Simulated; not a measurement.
# Ho2Si2Re, PBE: a self-consistent calculation at fixed positions

Program: an electronic-structure code (development build), plane waves with its own PAW datasets. The cell is a known structure type with other elements put in, then strained and with its atoms displaced. It was generated, and needn't be a real material.

## Input

Lengths are in Å, energies in eV and positions fractional. Keys for the starting density, mixing and convergence are left out.

```yaml
crystal:
  lattice:
    - [-0.013745, 0.030203, 4.024424]
    - [4.184235, -2.903006, 1.975882]
    - [4.252061, 2.982698, -2.00505]
  atoms:
    - { symbol: Ho, position: [0.518142, 0.70462, 0.712739] }
    - { symbol: Ho, position: [0.537415, 0.22542, 0.272613] }
    - { symbol: Si, position: [0.808302, 0.719639, 0.355023] }
    - { symbol: Si, position: [0.11795, 0.279286, 0.627512] }
    - { symbol: Re, position: [0.052373, 0.002922, 0.001687] }
kpoints:
  mp_grid: { grid: [5, 4, 4], shift: [0.0, 0.5, 0.0] }
magnetization:
  spin_polarized: false
scf:
  occupations: { method: fermi_dirac, width: 0.0294 }
  lower_state_search: "off"
hamiltonian:
  pseudopotentials: { kind: paw }
  xc: pbe
basis:
  ecutwfc: 420
```

## Result

- Free energy: -34773.2021 eV per cell, -6954.6404 eV per atom (its zero depends on the PAW datasets)
- Energy extrapolated to zero smearing: -34773.1015 eV per cell
- Valence electrons: 65
- k-points at the start of the run: 40
- Spin: not polarised

Electrons near each atom are the smooth valence density's integral over a sphere (radii in Å: Ho 1.40, Si 1.40, Re 1.40). The spheres may overlap, only waves up to 11 Å⁻¹ are summed, and the values aren't ionic charges.

| Atom | Electrons |
|---|---|
| Ho 1 | 19.08 |
| Ho 2 | 19.23 |
| Si 3 | 3.74 |
| Si 4 | 3.66 |
| Re 5 | 13.49 |

Long-wave Fourier components of the smooth valence density, as its integral over the cell times exp(-iG·r), in electrons:

| h k l | d, Å | Re | Im |
|---|---|---|---|
| 0 0 1 | 4.886 | 1.93 | -0.63 |
| 0 1 0 | 4.801 | 8.71 | -0.73 |
| 0 1 1 | 4.218 | -16.1 | -8.53 |
| 1 0 -1 | 3.642 | 9.78 | -4.66 |
| 1 1 0 | 3.622 | 10.0 | -3.98 |
| 1 0 0 | 3.350 | -18.3 | 2.46 |
| 1 1 -1 | 3.304 | -19.5 | -2.89 |
| 0 1 -1 | 2.957 | 33.1 | 4.62 |
| 1 1 1 | 2.629 | 31.0 | 0.01 |
| 1 0 -2 | 2.622 | 30.2 | -8.16 |
| 1 -1 -1 | 2.617 | 28.4 | -12.3 |
| 1 2 0 | 2.581 | 28.9 | 3.69 |
| 0 1 2 | 2.558 | 15.4 | 2.77 |
| 0 2 1 | 2.521 | 13.5 | 3.14 |

This state isn't known to be the ground state.
